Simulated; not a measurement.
# V2Se2Pt, PBE: a self-consistent calculation at fixed positions

Program: an electronic-structure code (development build), plane waves with its own PAW datasets. The cell is a known structure type with other elements put in, at an estimated volume. It was generated, and needn't be a real material.

## Input

Lengths are in Å, energies in eV and positions fractional. Keys for the starting density, mixing and convergence are left out.

```yaml
crystal:
  lattice:
    - [3.611047, 0.0, 0.0]
    - [-1.805524, 3.127264, 0.0]
    - [-1.805524, 1.042421, 8.384337]
  atoms:
    - { symbol: V, position: [0.39806, 0.60194, 0.19418] }
    - { symbol: V, position: [0.60194, 0.39806, 0.80582] }
    - { symbol: Se, position: [0.2116, 0.7884, 0.6348] }
    - { symbol: Se, position: [0.7884, 0.2116, 0.3652] }
    - { symbol: Pt, position: [0.0, 0.0, 0.0] }
kpoints:
  mp_grid: { grid: [6, 6, 2], shift: [0.5, 0.5, 0.5] }
magnetization:
  spin_polarized: false
scf:
  occupations: { method: fermi_dirac }
  lower_state_search: "off"
hamiltonian:
  pseudopotentials: { kind: paw }
  xc: pbe
basis:
  ecutwfc: 420
```

## Result

- Free energy: -29286.9304 eV per cell, -5857.3861 eV per atom (its zero depends on the PAW datasets)
- Energy extrapolated to zero smearing: -29286.7993 eV per cell
- Valence electrons: 76
- k-points at the start of the run: 21
- Spin: not polarised

Electrons near each atom are the smooth valence density's integral over a sphere (radii in Å: V 1.40, Se 1.40, Pt 1.40). The spheres may overlap, only waves up to 11 Å⁻¹ are summed, and the values aren't ionic charges.

| Atom | Electrons |
|---|---|
| V 1 | 12.09 |
| V 2 | 12.09 |
| Se 3 | 15.08 |
| Se 4 | 15.08 |
| Pt 5 | 17.02 |

Long-wave Fourier components of the smooth valence density, as its integral over the cell times exp(-iG·r), in electrons:

| h k l | d, Å | Re | Im |
|---|---|---|---|
| 0 0 1 | 8.384 | 5.10 | 0.00 |
| 0 0 2 | 4.192 | -4.79 | 0.00 |
| 1 0 0 | 3.103 | 2.91 | 0.00 |
| 1 -1 -1 | 3.103 | 2.91 | 0.00 |
| 0 1 0 | 3.103 | 2.91 | 0.00 |
| 1 0 -1 | 3.035 | -3.69 | 0.00 |
| 0 1 1 | 3.035 | -3.69 | 0.00 |
| 1 -1 0 | 3.035 | -3.69 | 0.00 |
| 0 1 -1 | 2.800 | 8.87 | 0.00 |
| 1 0 1 | 2.800 | 8.87 | 0.00 |
| 1 -1 -2 | 2.800 | 8.87 | 0.00 |
| 0 0 3 | 2.795 | 13.7 | 0.00 |
| 1 0 -2 | 2.656 | 43.1 | 0.00 |
| 1 -1 1 | 2.656 | 43.1 | 0.00 |

This state isn't known to be the ground state.
